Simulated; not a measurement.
# P2Li2Be2, r2SCAN +U: a self-consistent calculation at fixed positions

Program: an electronic-structure code (development build), plane waves with its own PAW datasets. The cell is a known structure type with other elements put in, at an estimated volume. It was generated, and needn't be a real material.

## Input

Lengths are in Å, energies in eV and positions fractional. Keys for the starting density, mixing and convergence are left out.

```yaml
crystal:
  lattice:
    - [3.632104, 0.0, 0.0]
    - [0.0, 3.632104, 0.0]
    - [0.0, 0.0, 6.025088]
  atoms:
    - { symbol: P, position: [0.0, 0.5, 0.7783] }
    - { symbol: P, position: [0.5, 0.0, 0.2217] }
    - { symbol: Li, position: [0.0, 0.5, 0.353] }
    - { symbol: Li, position: [0.5, 0.0, 0.647] }
    - { symbol: Be, position: [0.0, 0.0, 0.0] }
    - { symbol: Be, position: [0.5, 0.5, 0.0] }
kpoints:
  mp_grid: { grid: [5, 5, 3], shift: [0.5, 0.5, 0.0] }
magnetization:
  spin_polarized: false
scf:
  occupations: { method: fermi_dirac }
  lower_state_search: "off"
hamiltonian:
  pseudopotentials: { kind: paw }
  xc: r2scan
  hubbard:
    projectors: all-electron-ortho-atomic
    sites: [{ species: P, l: p, u_eff: 7.96 }]
basis:
  ecutwfc: 500
```

## Result

- Free energy: -2112.6635 eV per cell, -352.1106 eV per atom (its zero depends on the PAW datasets)
- Energy extrapolated to zero smearing: -2112.6635 eV per cell
- Valence electrons: 20
- k-points at the start of the run: 12
- Spin: not polarised

Electrons near each atom are the smooth valence density's integral over a sphere (radii in Å: P 1.39, Li 1.40, Be 1.31). The spheres may overlap, only waves up to 11 Å⁻¹ are summed, and the values aren't ionic charges.

| Atom | Electrons |
|---|---|
| P 1 | 4.94 |
| P 2 | 4.94 |
| Li 3 | 2.71 |
| Li 4 | 2.71 |
| Be 5 | 2.03 |
| Be 6 | 2.03 |

Eigenvalues of the Hubbard occupation matrices (for one spin):

- P 1 3p: 0.85 0.85 0.87
- P 2 3p: 0.85 0.85 0.87

Long-wave Fourier components of the smooth valence density, as its integral over the cell times exp(-iG·r), in electrons:

| h k l | d, Å | Re | Im |
|---|---|---|---|
| 0 0 1 | 6.025 | 1.15 | 0.00 |
| 0 1 1 | 3.111 | 0.00 | -1.20 |
| 0 1 -1 | 3.111 | 0.00 | 1.20 |
| 1 0 1 | 3.111 | 0.00 | 1.20 |
| 1 0 -1 | 3.111 | 0.00 | -1.20 |
| 0 0 2 | 3.013 | -3.70 | 0.00 |
| 1 1 0 | 2.568 | -5.33 | 0.00 |
| 1 -1 0 | 2.568 | -5.33 | 0.00 |
| 1 1 1 | 2.363 | 2.02 | 0.00 |
| 1 1 -1 | 2.363 | 2.02 | 0.00 |
| 1 -1 1 | 2.363 | 2.02 | 0.00 |
| 1 -1 -1 | 2.363 | 2.02 | 0.00 |
| 0 1 2 | 2.319 | 0.00 | -3.76 |
| 0 1 -2 | 2.319 | 0.00 | 3.76 |

This state isn't known to be the ground state.
